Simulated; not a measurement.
# ZrPd2Si2, PBE: a self-consistent calculation at fixed positions

Program: an electronic-structure code (development build), plane waves with its own PAW datasets. The cell is a known structure type with other elements put in, then strained and with its atoms displaced. It was generated, and needn't be a real material.

## Input

Lengths are in Å, energies in eV and positions fractional. Keys for the starting density, mixing and convergence are left out.

```yaml
crystal:
  lattice:
    - [-0.000986, 4.149347, -0.000629]
    - [4.021717, -0.000986, -0.045021]
    - [2.062277, 2.074906, -4.658058]
  atoms:
    - { symbol: Zr, position: [0.010388, 0.987018, 0.008707] }
    - { symbol: Pd, position: [0.728372, 0.239078, 0.517425] }
    - { symbol: Pd, position: [0.282323, 0.752457, 0.463255] }
    - { symbol: Si, position: [0.375791, 0.38173, 0.232772] }
    - { symbol: Si, position: [0.614448, 0.646303, 0.746401] }
kpoints:
  mp_grid: { grid: [5, 5, 4], shift: [0.0, 0.5, 0.0] }
magnetization:
  spin_polarized: false
scf:
  occupations: { method: fermi_dirac }
  lower_state_search: "off"
hamiltonian:
  pseudopotentials: { kind: paw }
  xc: pbe
basis:
  ecutwfc: 420
```

## Result

- Free energy: -19404.3839 eV per cell, -3880.8768 eV per atom (its zero depends on the PAW datasets)
- Energy extrapolated to zero smearing: -19404.3509 eV per cell
- Valence electrons: 56
- k-points at the start of the run: 51
- Spin: not polarised

Electrons near each atom are the smooth valence density's integral over a sphere (radii in Å: Zr 1.40, Pd 1.40, Si 1.40). The spheres may overlap, only waves up to 11 Å⁻¹ are summed, and the values aren't ionic charges.

| Atom | Electrons |
|---|---|
| Zr 1 | 9.88 |
| Pd 2 | 17.83 |
| Pd 3 | 17.83 |
| Si 4 | 4.09 |
| Si 5 | 4.13 |

Long-wave Fourier components of the smooth valence density, as its integral over the cell times exp(-iG·r), in electrons:

| h k l | d, Å | Re | Im |
|---|---|---|---|
| 0 0 1 | 4.634 | -20.4 | -2.24 |
| 1 0 1 | 3.788 | 4.73 | -1.16 |
| 1 0 0 | 3.787 | 0.10 | -0.42 |
| 0 1 1 | 3.719 | 8.00 | 0.56 |
| 0 1 0 | 3.659 | 5.98 | 0.83 |
| 1 -1 0 | 2.888 | -14.9 | 0.79 |
| 1 1 1 | 2.887 | -15.0 | -1.43 |
| 1 0 2 | 2.478 | 8.45 | -0.39 |
| 1 0 -1 | 2.478 | 11.7 | -0.68 |
| 0 1 2 | 2.477 | -0.57 | -0.97 |
| 1 -1 -1 | 2.469 | 23.0 | -2.67 |
| 1 1 2 | 2.469 | 23.7 | 1.79 |
| 1 -1 1 | 2.434 | 23.3 | -0.91 |
| 1 1 0 | 2.433 | 23.0 | -0.04 |

This state isn't known to be the ground state.
